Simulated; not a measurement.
# La2O6V2, r2SCAN: a self-consistent calculation at fixed positions

Program: an electronic-structure code (development build), plane waves with its own PAW datasets. The cell is a known structure type with other elements put in, at an estimated volume. It was generated, and needn't be a real material.

## Input

Lengths are in Å, energies in eV and positions fractional. Keys for the starting density, mixing and convergence are left out.

```yaml
crystal:
  lattice:
    - [3.91786198, 3.91786198, 0.0]
    - [3.91786198, -3.91786198, 0.0]
    - [0.0, 0.0, 3.91786198]
  atoms:
    - { symbol: La, position: [0.0, 0.0, 0.0] }
    - { symbol: La, position: [0.5, 0.5, 0.0] }
    - { symbol: O, position: [0.0, 0.5, 0.0] }
    - { symbol: O, position: [0.5, 0.0, 0.0] }
    - { symbol: O, position: [0.25, 0.75, 0.5] }
    - { symbol: O, position: [0.75, 0.25, 0.5] }
    - { symbol: O, position: [0.25, 0.25, 0.5] }
    - { symbol: O, position: [0.75, 0.75, 0.5] }
    - { symbol: V, position: [0.0, 0.5, 0.5] }
    - { symbol: V, position: [0.5, 0.0, 0.5] }
kpoints:
  mp_grid: { grid: [3, 3, 5], shift: [0.5, 0.5, 0.0] }
magnetization:
  spin_polarized: true
scf:
  occupations: { method: fermi_dirac }
hamiltonian:
  pseudopotentials: { kind: paw }
  xc: r2scan
basis:
  ecutwfc: 500
```

## Result

- Free energy: -21791.8073 eV per cell, -2179.1807 eV per atom (its zero depends on the PAW datasets)
- Energy extrapolated to zero smearing: -21791.7486 eV per cell
- Valence electrons: 84
- k-points at the start of the run: 23 (the crystal's symmetry wasn't imposed)
- Spin: collinear
- Total spin moment of the cell: about 0.0 μB

Electrons near each atom are the smooth valence density's integral over a sphere (radii in Å: La 1.40, O 0.95, V 1.40). The spheres may overlap, only waves up to 11 Å⁻¹ are summed, and the values aren't ionic charges. The spin moments are the program's own, from other spheres that don't overlap.

| Atom | Electrons | Spin moment, μB |
|---|---|---|
| La 1 | 8.06 | 0.00 |
| La 2 | 8.06 | 0.00 |
| O 3 | 5.76 | 0.04 |
| O 4 | 5.76 | -0.04 |
| O 5 | 5.77 | 0.00 |
| O 6 | 5.77 | 0.00 |
| O 7 | 5.77 | 0.00 |
| O 8 | 5.77 | 0.00 |
| V 9 | 13.28 | -1.32 |
| V 10 | 13.28 | 1.32 |

Long-wave Fourier components of the smooth valence density, as the integral over the cell of the density times exp(-iG·r), in electrons:

| h k l | d, Å | Re | Im |
|---|---|---|---|
| 0 0 1 | 3.918 | -18.3 | 0.00 |
| 1 1 0 | 3.918 | -18.2 | 0.00 |
| 1 -1 0 | 3.918 | -18.2 | 0.00 |
| 0 2 0 | 2.770 | 13.9 | 0.00 |
| 1 1 1 | 2.770 | 13.9 | 0.00 |
| 1 1 -1 | 2.770 | 13.9 | 0.00 |
| 1 -1 1 | 2.770 | 13.9 | 0.00 |
| 1 -1 -1 | 2.770 | 13.9 | 0.00 |
| 2 0 0 | 2.770 | 13.9 | 0.00 |
| 0 2 1 | 2.262 | 12.6 | 0.00 |
| 0 2 -1 | 2.262 | 12.6 | 0.00 |
| 2 0 1 | 2.262 | 12.6 | 0.00 |
| 2 0 -1 | 2.262 | 12.6 | 0.00 |
| 0 0 2 | 1.959 | 31.4 | 0.00 |

This state isn't known to be the ground state.
